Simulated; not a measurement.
# Sb4Th2, a composed functional: a self-consistent calculation at fixed positions

Program: an electronic-structure code (development build), plane waves with its own PAW datasets. The cell is strained, with displaced atoms. It was generated, and needn't be a real material.

## Input

Lengths are in Å, energies in eV and positions fractional. Keys for the starting density, mixing and convergence are left out.

```yaml
crystal:
  lattice:
    - [4.31509, 0.010196, 0.00735]
    - [0.010196, 4.371698, -0.08982]
    - [0.015487, -0.189256, 9.428605]
  atoms:
    - { symbol: Sb, position: [0.962036, 0.981019, 0.99751] }
    - { symbol: Sb, position: [0.539708, 0.450141, 0.998731] }
    - { symbol: Th, position: [0.010369, 0.504998, 0.277885] }
    - { symbol: Th, position: [0.476748, 0.01839, 0.737847] }
    - { symbol: Sb, position: [0.005118, 0.542808, 0.626475] }
    - { symbol: Sb, position: [0.466391, 0.008712, 0.355731] }
kpoints:
  mp_grid: { grid: [3, 3, 1], shift: [0, 0, 0] }
magnetization:
  spin_polarized: false
scf:
  occupations: { method: fermi_dirac }
hamiltonian:
  pseudopotentials: { kind: paw }
  xc:
    exchange: pbe
    correlation: pbe
    exx: [{ coeff: 0.332, omega: 0.559 }, { coeff: 0.032 }]
basis:
  ecutwfc: 420
```

## Result

The hybrid ran on the mesh above. Its free energy and density were then corrected to a 4×4×2 mesh, by adding the change that a PBE run showed between the two meshes.

- Free energy: -52436.7426 eV per cell, -8739.4571 eV per atom (its zero depends on the PAW datasets)
- Valence electrons: 84
- k-points at the start of the run: 5
- Spin: not polarised

Electrons near each atom are the smooth valence density's integral over a sphere (radii in Å: Sb 1.40, Th 1.40). The spheres may overlap, only waves up to 11 Å⁻¹ are summed, and the values aren't ionic charges.

| Atom | Electrons |
|---|---|
| Sb 1 | 13.19 |
| Sb 2 | 13.21 |
| Th 3 | 8.46 |
| Th 4 | 8.46 |
| Sb 5 | 13.23 |
| Sb 6 | 13.27 |

Long-wave Fourier components of the smooth valence density, as its integral over the cell times exp(-iG·r), in electrons:

| h k l | d, Å | Re | Im |
|---|---|---|---|
| 0 0 1 | 9.423 | 6.86 | -0.57 |
| 0 0 2 | 4.711 | 6.51 | 1.61 |
| 0 1 0 | 4.369 | 0.82 | -0.29 |
| 1 0 0 | 4.315 | 0.33 | 1.28 |
| 0 1 -1 | 4.027 | 3.39 | 0.48 |
| 1 0 1 | 3.928 | -2.77 | 11.6 |
| 1 0 -1 | 3.918 | -0.48 | 2.26 |
| 0 1 1 | 3.904 | 0.03 | -8.08 |
| 0 1 -2 | 3.270 | -4.91 | -17.9 |
| 1 0 2 | 3.188 | 3.73 | -10.2 |
| 1 0 -2 | 3.177 | 0.68 | 21.9 |
| 0 0 3 | 3.141 | 36.3 | 2.77 |
| 0 1 2 | 3.141 | 1.06 | 14.7 |
| 1 1 0 | 3.078 | -7.79 | 5.32 |

This state isn't known to be the ground state.
